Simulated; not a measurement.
# Se8Sm4Ge2, a composed functional: a self-consistent calculation at fixed positions

Program: an electronic-structure code (development build), plane waves with its own PAW datasets. The cell is a known structure type with other elements put in, at an estimated volume. It was generated, and needn't be a real material.

## Input

Lengths are in Å, energies in eV and positions fractional. Keys for the starting density, mixing and convergence are left out.

```yaml
crystal:
  lattice:
    - [-10.28436117, 0.0, 0.0]
    - [0.0, -5.27168517, 3.70563017]
    - [0.0, 5.27168517, 3.70563017]
  atoms:
    - { symbol: Se, position: [0.4381, 0.1397, 0.5761] }
    - { symbol: Se, position: [0.5619, 0.5761, 0.1397] }
    - { symbol: Se, position: [0.0619, 0.1397, 0.5761] }
    - { symbol: Se, position: [0.9381, 0.5761, 0.1397] }
    - { symbol: Sm, position: [0.75, 0.3625, 0.7417] }
    - { symbol: Sm, position: [0.25, 0.7417, 0.3625] }
    - { symbol: Se, position: [0.75, 0.8363, 0.6957] }
    - { symbol: Se, position: [0.25, 0.6957, 0.8363] }
    - { symbol: Ge, position: [0.75, 0.7632, 0.3122] }
    - { symbol: Ge, position: [0.25, 0.3122, 0.7632] }
    - { symbol: Se, position: [0.75, 0.1121, 0.2645] }
    - { symbol: Se, position: [0.25, 0.2645, 0.1121] }
    - { symbol: Sm, position: [0.0, 0.0, 0.0] }
    - { symbol: Sm, position: [0.5, 0.0, 0.0] }
kpoints:
  mp_grid: { grid: [2, 3, 3], shift: [0.0, 0.5, 0.5] }
magnetization:
  spin_polarized: false
scf:
  occupations: { method: cold, width: 0.0231 }
  lower_state_search: "off"
hamiltonian:
  pseudopotentials: { kind: paw }
  xc:
    exchange: { pbe: { weight: 1.0, kappa: 1.296, mu: 0.1266 } }
    correlation: { pbe: { weight: 1.0, beta: 0.0705 } }
basis:
  ecutwfc: 420
```

## Result

- Free energy: -84406.8281 eV per cell, -6029.0592 eV per atom (its zero depends on the PAW datasets)
- Energy extrapolated to zero smearing: -84406.8250 eV per cell
- Valence electrons: 220
- k-points at the start of the run: 8
- Spin: not polarised

Electrons near each atom are the smooth valence density's integral over a sphere (radii in Å: Se 1.40, Sm 1.40, Ge 1.40). The spheres may overlap, only waves up to 11 Å⁻¹ are summed, and the values aren't ionic charges.

| Atom | Electrons |
|---|---|
| Se 1 | 15.00 |
| Se 2 | 15.00 |
| Se 3 | 15.00 |
| Se 4 | 15.00 |
| Sm 5 | 13.62 |
| Sm 6 | 13.62 |
| Se 7 | 15.05 |
| Se 8 | 15.05 |
| Ge 9 | 13.19 |
| Ge 10 | 13.19 |
| Se 11 | 15.13 |
| Se 12 | 15.13 |
| Sm 13 | 13.62 |
| Sm 14 | 13.62 |

Long-wave Fourier components of the smooth valence density, as its integral over the cell times exp(-iG·r), in electrons:

| h k l | d, Å | Re | Im |
|---|---|---|---|
| 0 0 1 | 6.063 | 18.7 | -2.63 |
| 0 1 0 | 6.063 | 18.7 | -2.63 |
| 0 1 -1 | 5.272 | -33.7 | 0.00 |
| 1 0 1 | 5.223 | 17.7 | -5.67 |
| 1 0 -1 | 5.223 | -17.7 | -5.67 |
| 1 1 0 | 5.223 | -17.7 | 5.67 |
| 1 -1 0 | 5.223 | 17.7 | 5.67 |
| 2 0 0 | 5.142 | -39.8 | 0.00 |
| 1 1 -1 | 4.691 | -2.60 | 0.00 |
| 1 -1 1 | 4.691 | 2.60 | 0.00 |
| 2 0 1 | 3.922 | 17.0 | -10.8 |
| 2 0 -1 | 3.922 | 17.0 | 10.8 |
| 2 1 0 | 3.922 | 17.0 | -10.8 |
| 2 -1 0 | 3.922 | 17.0 | 10.8 |

This state isn't known to be the ground state.
